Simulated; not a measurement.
# CrMnF5, revPBE: a self-consistent calculation at fixed positions

Program: an electronic-structure code (development build), plane waves with its own PAW datasets. The cell is a known structure type with other elements put in, at an estimated volume. It was generated, and needn't be a real material.

## Input

Lengths are in Å, energies in eV and positions fractional. Keys for the starting density, mixing and convergence are left out.

```yaml
crystal:
  lattice:
    - [0.0, 0.0, 3.50967629]
    - [3.59982075, -3.03270504, 1.75483814]
    - [3.59982075, 3.03270504, -1.75483814]
  atoms:
    - { symbol: Cr, position: [0.0, 0.0, 0.0] }
    - { symbol: Mn, position: [0.0, 0.5, 0.5] }
    - { symbol: F, position: [0.0, 0.74, 0.74] }
    - { symbol: F, position: [0.0, 0.26, 0.26] }
    - { symbol: F, position: [0.5, 0.5, 0.5] }
    - { symbol: F, position: [0.71, 0.79, 0.21] }
    - { symbol: F, position: [0.29, 0.21, 0.79] }
kpoints:
  mp_grid: { grid: [6, 4, 4], shift: [0.0, 0.0, 0.0] }
magnetization:
  spin_polarized: false
scf:
  occupations: { method: fermi_dirac, width: 0.0601 }
  lower_state_search: "off"
hamiltonian:
  pseudopotentials: { kind: paw }
  xc: revpbe
basis:
  ecutwfc: 420
```

## Result

- Free energy: -11329.7971 eV per cell, -1618.5424 eV per atom (its zero depends on the PAW datasets)
- Energy extrapolated to zero smearing: -11329.7387 eV per cell
- Valence electrons: 64
- k-points at the start of the run: 34
- Spin: not polarised

Electrons near each atom are the smooth valence density's integral over a sphere (radii in Å: Cr 1.40, Mn 1.40, F 0.96). The spheres may overlap, only waves up to 11 Å⁻¹ are summed, and the values aren't ionic charges.

| Atom | Electrons |
|---|---|
| Cr 1 | 13.60 |
| Mn 2 | 17.94 |
| F 3 | 6.84 |
| F 4 | 6.84 |
| F 5 | 6.89 |
| F 6 | 6.80 |
| F 7 | 6.80 |

Long-wave Fourier components of the smooth valence density, as its integral over the cell times exp(-iG·r), in electrons:

| h k l | d, Å | Re | Im |
|---|---|---|---|
| 0 1 0 | 4.639 | -5.02 | 0.00 |
| 0 0 1 | 4.639 | -5.02 | 0.00 |
| 0 1 1 | 3.600 | 27.6 | 0.00 |
| 1 0 -1 | 3.155 | -7.24 | 0.00 |
| 1 1 0 | 3.155 | -7.24 | 0.00 |
| 1 0 0 | 3.038 | 22.5 | 0.00 |
| 1 1 -1 | 3.038 | 22.5 | 0.00 |
| 0 1 -1 | 3.033 | 26.6 | 0.00 |
| 1 2 0 | 2.322 | 0.40 | 0.00 |
| 1 0 -2 | 2.322 | 0.40 | 0.00 |
| 1 1 1 | 2.322 | 0.40 | 0.00 |
| 1 -1 -1 | 2.322 | 0.40 | 0.00 |
| 0 2 0 | 2.319 | 3.77 | 0.00 |
| 0 0 2 | 2.319 | 3.77 | 0.00 |

This state isn't known to be the ground state.
